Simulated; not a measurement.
# S8Hg2Ge2Ag4, PBE: a self-consistent calculation at fixed positions

Program: an electronic-structure code (development build), plane waves with its own PAW datasets. The cell is a known structure type with other elements put in, at an estimated volume. It was generated, and needn't be a real material.

## Input

Lengths are in Å, energies in eV and positions fractional. Keys for the starting density, mixing and convergence are left out.

```yaml
crystal:
  lattice:
    - [8.06503, 0.0, 0.0]
    - [0.0, 6.996492, 0.0]
    - [0.0, 0.0, 6.662967]
  atoms:
    - { symbol: S, position: [0.0, 0.637, 0.148] }
    - { symbol: S, position: [0.5, 0.363, 0.648] }
    - { symbol: Hg, position: [0.0, 0.6398, 0.53] }
    - { symbol: Hg, position: [0.5, 0.3602, 0.03] }
    - { symbol: S, position: [0.256, 0.178, 0.13] }
    - { symbol: S, position: [0.244, 0.822, 0.63] }
    - { symbol: S, position: [0.744, 0.178, 0.13] }
    - { symbol: S, position: [0.756, 0.822, 0.63] }
    - { symbol: Ge, position: [0.0, 0.339, 0.03] }
    - { symbol: Ge, position: [0.5, 0.661, 0.53] }
    - { symbol: Ag, position: [0.2505, 0.1579, 0.502] }
    - { symbol: Ag, position: [0.2495, 0.8421, 0.002] }
    - { symbol: Ag, position: [0.7495, 0.1579, 0.502] }
    - { symbol: Ag, position: [0.7505, 0.8421, 0.002] }
    - { symbol: S, position: [0.0, 0.32, 0.663] }
    - { symbol: S, position: [0.5, 0.68, 0.163] }
kpoints:
  mp_grid: { grid: [3, 3, 3], shift: [0.0, 0.0, 0.5] }
magnetization:
  spin_polarized: false
scf:
  occupations: { method: fermi_dirac }
  lower_state_search: "off"
hamiltonian:
  pseudopotentials: { kind: paw }
  xc: pbe
basis:
  ecutwfc: 420
```

## Result

- Free energy: -73797.7584 eV per cell, -4612.3599 eV per atom (its zero depends on the PAW datasets)
- Energy extrapolated to zero smearing: -73797.7446 eV per cell
- Valence electrons: 192
- k-points at the start of the run: 8
- Spin: not polarised

Electrons near each atom are the smooth valence density's integral over a sphere (radii in Å: S 1.32, Hg 1.40, Ge 1.40, Ag 1.40). The spheres may overlap, only waves up to 11 Å⁻¹ are summed, and the values aren't ionic charges.

| Atom | Electrons |
|---|---|
| S 1 | 5.36 |
| S 2 | 5.36 |
| Hg 3 | 18.74 |
| Hg 4 | 18.74 |
| S 5 | 5.36 |
| S 6 | 5.36 |
| S 7 | 5.36 |
| S 8 | 5.36 |
| Ge 9 | 12.87 |
| Ge 10 | 12.87 |
| Ag 11 | 18.06 |
| Ag 12 | 18.06 |
| Ag 13 | 18.06 |
| Ag 14 | 18.06 |
| S 15 | 5.36 |
| S 16 | 5.36 |

Long-wave Fourier components of the smooth valence density, as its integral over the cell times exp(-iG·r), in electrons:

| h k l | d, Å | Re | Im |
|---|---|---|---|
| 0 1 0 | 6.997 | -0.59 | 0.00 |
| 1 1 0 | 5.285 | 0.00 | 5.08 |
| 1 -1 0 | 5.285 | 0.00 | -5.08 |
| 1 0 1 | 5.137 | -9.00 | 2.81 |
| 1 0 -1 | 5.137 | -9.00 | -2.81 |
| 0 1 1 | 4.825 | -7.03 | 6.80 |
| 0 1 -1 | 4.825 | 7.03 | 6.80 |
| 1 1 1 | 4.141 | 6.26 | -0.05 |
| 1 1 -1 | 4.141 | 6.26 | 0.05 |
| 1 -1 1 | 4.141 | 6.26 | -0.05 |
| 1 -1 -1 | 4.141 | 6.26 | 0.05 |
| 2 0 0 | 4.032 | -7.95 | 0.00 |
| 0 2 0 | 3.498 | -49.7 | 0.00 |
| 2 1 0 | 3.494 | -72.0 | 0.00 |

This state isn't known to be the ground state.
